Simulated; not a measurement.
# AsCd2N2, a composed functional: a self-consistent calculation at fixed positions

Program: an electronic-structure code (development build), plane waves with its own PAW datasets. The cell is a known structure type with other elements put in, at an estimated volume. It was generated, and needn't be a real material.

## Input

Lengths are in Å, energies in eV and positions fractional. Keys for the starting density, mixing and convergence are left out.

```yaml
crystal:
  lattice:
    - [0.0, 3.580927, 0.0]
    - [3.580927, 0.0, 0.0]
    - [1.790463, 1.790463, -6.324605]
  atoms:
    - { symbol: As, position: [0.0, 0.0, 0.0] }
    - { symbol: Cd, position: [0.336, 0.336, 0.328] }
    - { symbol: Cd, position: [0.664, 0.664, 0.672] }
    - { symbol: "N", position: [0.1455, 0.1455, 0.709] }
    - { symbol: "N", position: [0.8545, 0.8545, 0.291] }
kpoints:
  mp_grid: { grid: [3, 3, 2], shift: [0, 0, 0] }
magnetization:
  spin_polarized: false
scf:
  occupations: { method: fermi_dirac }
hamiltonian:
  pseudopotentials: { kind: paw }
  xc:
    exchange: pbe
    correlation: pbe
    exx: { coeff: 0.357, omega: 0.174 }
basis:
  ecutwfc: 420
```

## Result

The hybrid ran on the mesh above. Its free energy and density were then corrected to a 5×5×3 mesh, by adding the change that a PBE run showed between the two meshes.

- Free energy: -22139.6037 eV per cell, -4427.9207 eV per atom (its zero depends on the PAW datasets)
- Valence electrons: 65
- k-points at the start of the run: 8
- Spin: not polarised

Electrons near each atom are the smooth valence density's integral over a sphere (radii in Å: As 1.40, Cd 1.40, N 1.02). The spheres may overlap, only waves up to 11 Å⁻¹ are summed, and the values aren't ionic charges.

| Atom | Electrons |
|---|---|
| As 1 | 14.49 |
| Cd 2 | 18.55 |
| Cd 3 | 18.55 |
| N 4 | 4.79 |
| N 5 | 4.79 |

Long-wave Fourier components of the smooth valence density, as its integral over the cell times exp(-iG·r), in electrons:

| h k l | d, Å | Re | Im |
|---|---|---|---|
| 0 0 1 | 6.325 | -5.91 | 0.00 |
| 0 1 0 | 3.446 | 0.38 | 0.00 |
| 0 1 1 | 3.446 | 0.37 | 0.00 |
| 1 0 0 | 3.446 | 0.38 | 0.00 |
| 1 0 1 | 3.446 | 0.37 | 0.00 |
| 0 0 2 | 3.162 | -11.4 | 0.00 |
| 0 1 2 | 2.729 | 28.6 | 0.00 |
| 0 1 -1 | 2.729 | 28.6 | 0.00 |
| 1 0 2 | 2.729 | 28.6 | 0.00 |
| 1 0 -1 | 2.729 | 28.6 | 0.00 |
| 1 -1 0 | 2.532 | 38.2 | 0.00 |
| 1 1 1 | 2.532 | 38.2 | 0.00 |
| 1 1 0 | 2.351 | -3.52 | 0.00 |
| 1 1 2 | 2.351 | -3.54 | 0.00 |

This state isn't known to be the ground state.
